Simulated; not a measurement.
# BaCo2NiO5, PBE: a self-consistent calculation at fixed positions

Program: an electronic-structure code (development build), plane waves with its own PAW datasets. The cell is a known structure type with other elements put in, then strained and with its atoms displaced. It was generated, and needn't be a real material.

## Input

Lengths are in Å, energies in eV and positions fractional. Keys for the starting density, mixing and convergence are left out.

```yaml
crystal:
  lattice:
    - [-0.035545, 5.184373, -0.020661]
    - [3.421001, -0.023091, 0.018241]
    - [1.665072, 2.60099, -5.187954]
  atoms:
    - { symbol: Ba, position: [0.029038, 0.986984, 0.991074] }
    - { symbol: Co, position: [0.724218, 0.215105, 0.613748] }
    - { symbol: Co, position: [0.317344, 0.78285, 0.391106] }
    - { symbol: Ni, position: [0.49157, 0.473758, 0.007802] }
    - { symbol: O, position: [0.100366, 0.34168, 0.30627] }
    - { symbol: O, position: [0.593773, 0.388337, 0.276627] }
    - { symbol: O, position: [0.885279, 0.658048, 0.712051] }
    - { symbol: O, position: [0.386567, 0.669109, 0.712253] }
    - { symbol: O, position: [0.518727, 0.99869, 0.006495] }
kpoints:
  mp_grid: { grid: [4, 6, 4], shift: [0.0, 0.0, 0.5] }
magnetization:
  spin_polarized: false
scf:
  occupations: { method: fermi_dirac }
  lower_state_search: "off"
hamiltonian:
  pseudopotentials: { kind: paw }
  xc: pbe
basis:
  ecutwfc: 420
```

## Result

- Free energy: -24872.8255 eV per cell, -2763.6473 eV per atom (its zero depends on the PAW datasets)
- Energy extrapolated to zero smearing: -24872.6753 eV per cell
- Valence electrons: 92
- k-points at the start of the run: 48
- Spin: not polarised

Electrons near each atom are the smooth valence density's integral over a sphere (radii in Å: Ba 1.40, Co 1.39, Ni 1.38, O 0.95). The spheres may overlap, only waves up to 11 Å⁻¹ are summed, and the values aren't ionic charges.

| Atom | Electrons |
|---|---|
| Ba 1 | 7.62 |
| Co 2 | 16.69 |
| Co 3 | 16.76 |
| Ni 4 | 19.71 |
| O 5 | 5.63 |
| O 6 | 5.62 |
| O 7 | 5.62 |
| O 8 | 5.62 |
| O 9 | 5.96 |

Long-wave Fourier components of the smooth valence density, as its integral over the cell times exp(-iG·r), in electrons:

| h k l | d, Å | Re | Im |
|---|---|---|---|
| 0 0 1 | 5.186 | -0.19 | -0.16 |
| 1 0 1 | 4.652 | -27.0 | 2.55 |
| 1 0 0 | 4.623 | -23.4 | -0.38 |
| 0 1 0 | 3.259 | -10.6 | -0.84 |
| 0 1 1 | 3.238 | -4.90 | -0.14 |
| 1 0 2 | 2.887 | 9.04 | -1.54 |
| 1 -1 0 | 2.873 | -11.1 | 1.71 |
| 1 0 -1 | 2.866 | 5.42 | -3.87 |
| 1 1 1 | 2.837 | -11.8 | 6.03 |
| 0 0 2 | 2.593 | 8.99 | -1.15 |
| 2 0 1 | 2.592 | 24.8 | -8.93 |
| 1 -1 1 | 2.527 | 28.6 | -6.84 |
| 1 -1 -1 | 2.499 | 26.3 | -2.34 |
| 1 1 0 | 2.494 | 30.0 | -0.81 |

This state isn't known to be the ground state.
